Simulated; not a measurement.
# CdAu, PBE: a self-consistent calculation at fixed positions

Program: an electronic-structure code (development build), plane waves with its own PAW datasets. The cell is a known structure type with other elements put in, then strained and with its atoms displaced. It was generated, and needn't be a real material.

## Input

Lengths are in Å, energies in eV and positions fractional. Keys for the starting density, mixing and convergence are left out.

```yaml
crystal:
  lattice:
    - [3.05352, 0.022923, -0.000996]
    - [0.022923, 3.12968, 0.059532]
    - [-0.001195, 0.071397, 3.65173]
  atoms:
    - { symbol: Cd, position: [0.942132, 0.973729, 0.97434] }
    - { symbol: Au, position: [0.473829, 0.491597, 0.442113] }
kpoints:
  mp_grid: { grid: [6, 6, 5], shift: [0.5, 0.0, 0.5] }
magnetization:
  spin_polarized: false
scf:
  occupations: { method: fermi_dirac }
  lower_state_search: "off"
hamiltonian:
  pseudopotentials: { kind: paw }
  xc: pbe
basis:
  ecutwfc: 420
```

## Result

- Free energy: -21403.8717 eV per cell, -10701.9359 eV per atom (its zero depends on the PAW datasets)
- Energy extrapolated to zero smearing: -21403.8565 eV per cell
- Valence electrons: 39
- k-points at the start of the run: 90
- Spin: not polarised

Electrons near each atom are the smooth valence density's integral over a sphere (radii in Å: Cd 1.40, Au 1.40). The spheres may overlap, only waves up to 11 Å⁻¹ are summed, and the values aren't ionic charges.

| Atom | Electrons |
|---|---|
| Cd 1 | 18.92 |
| Au 2 | 17.94 |

Long-wave Fourier components of the smooth valence density, as its integral over the cell times exp(-iG·r), in electrons:

| h k l | d, Å | Re | Im |
|---|---|---|---|
| 0 0 1 | 3.650 | 2.19 | -2.42 |
| 0 1 0 | 3.128 | 1.51 | 1.64 |
| 1 0 0 | 3.053 | 0.97 | 2.90 |
| 0 1 1 | 2.421 | 19.2 | 7.40 |
| 1 0 -1 | 2.343 | 19.5 | 0.43 |
| 1 0 1 | 2.341 | 17.2 | 9.98 |
| 0 1 -1 | 2.331 | 19.3 | -2.67 |
| 1 1 0 | 2.201 | 16.9 | 6.95 |
| 1 -1 0 | 2.169 | 17.9 | 2.89 |
| 1 1 1 | 1.907 | 1.29 | 1.98 |
| 1 -1 -1 | 1.887 | 2.42 | 1.91 |
| 1 1 -1 | 1.863 | 1.73 | 3.94 |
| 1 -1 1 | 1.842 | 2.37 | 0.14 |
| 0 0 2 | 1.825 | 12.2 | 6.56 |

This state isn't known to be the ground state.
